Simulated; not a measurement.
# W2Cl7S2, revPBE: a self-consistent calculation at fixed positions

Program: an electronic-structure code (development build), plane waves with its own PAW datasets. The cell is a crystal's, with a point defect. It was generated, and needn't be a real material.

## Input

Lengths are in Å, energies in eV and positions fractional. Keys for the starting density, mixing and convergence are left out.

```yaml
crystal:
  lattice:
    - [8.273313, -0.009917, 0.001956]
    - [-2.212533, 5.651393, -0.002538]
    - [-1.707247, -0.14094, 6.700544]
  atoms:
    - { symbol: W, position: [0.790958, 0.117055, 0.255721] }
    - { symbol: W, position: [0.217353, 0.859296, 0.760214] }
    - { symbol: Cl, position: [0.52753, 0.09422, 0.273806] }
    - { symbol: Cl, position: [0.47178, 0.917518, 0.736592] }
    - { symbol: Cl, position: [0.071864, 0.117707, 0.335756] }
    - { symbol: Cl, position: [0.926225, 0.895295, 0.657709] }
    - { symbol: S, position: [0.705236, 0.313212, 0.978028] }
    - { symbol: S, position: [0.2807, 0.689418, 0.028428] }
    - { symbol: Cl, position: [0.704796, 0.429832, 0.454828] }
    - { symbol: Cl, position: [0.290761, 0.542714, 0.552236] }
    - { symbol: Cl, position: [0.891882, 0.74332, 0.152587] }
kpoints:
  mp_grid: { grid: [3, 3, 3], shift: [0.0, 0.5, 0.5] }
magnetization:
  spin_polarized: false
scf:
  occupations: { method: fermi_dirac, width: 0.0298 }
  lower_state_search: "off"
hamiltonian:
  pseudopotentials: { kind: paw }
  xc: revpbe
basis:
  ecutwfc: 420
```

## Result

- Free energy: -30168.1876 eV per cell, -2742.5625 eV per atom (its zero depends on the PAW datasets)
- Energy extrapolated to zero smearing: -30168.1713 eV per cell
- Valence electrons: 89
- k-points at the start of the run: 14
- Spin: not polarised

Electrons near each atom are the smooth valence density's integral over a sphere (radii in Å: W 1.40, Cl 1.28, S 1.32). The spheres may overlap, only waves up to 11 Å⁻¹ are summed, and the values aren't ionic charges.

| Atom | Electrons |
|---|---|
| W 1 | 12.44 |
| W 2 | 12.69 |
| Cl 3 | 6.42 |
| Cl 4 | 6.51 |
| Cl 5 | 6.33 |
| Cl 6 | 6.22 |
| S 7 | 5.20 |
| S 8 | 5.41 |
| Cl 9 | 6.19 |
| Cl 10 | 6.14 |
| Cl 11 | 6.14 |

Long-wave Fourier components of the smooth valence density, as the integral over the cell of the density times exp(-iG·r), in electrons:

| h k l | d, Å | Re | Im |
|---|---|---|---|
| 1 0 0 | 7.479 | 3.70 | 3.77 |
| 0 0 1 | 6.701 | -5.50 | -5.01 |
| 1 0 -1 | 5.711 | -25.2 | 5.23 |
| 0 1 0 | 5.647 | 19.1 | 5.31 |
| 1 -1 0 | 5.575 | -16.9 | -3.57 |
| 1 -1 -1 | 4.657 | -18.2 | 0.37 |
| 1 0 1 | 4.489 | 21.3 | -3.29 |
| 0 1 -1 | 4.365 | 21.8 | 5.52 |
| 0 1 1 | 4.273 | -19.2 | 3.87 |
| 1 -1 1 | 3.991 | 0.91 | -7.02 |
| 1 1 0 | 3.884 | 22.2 | 5.18 |
| 2 -1 0 | 3.814 | 19.8 | 1.98 |
| 2 0 0 | 3.740 | -14.9 | 4.68 |
| 2 -1 -1 | 3.697 | -0.97 | 2.97 |

This state isn't known to be the ground state.
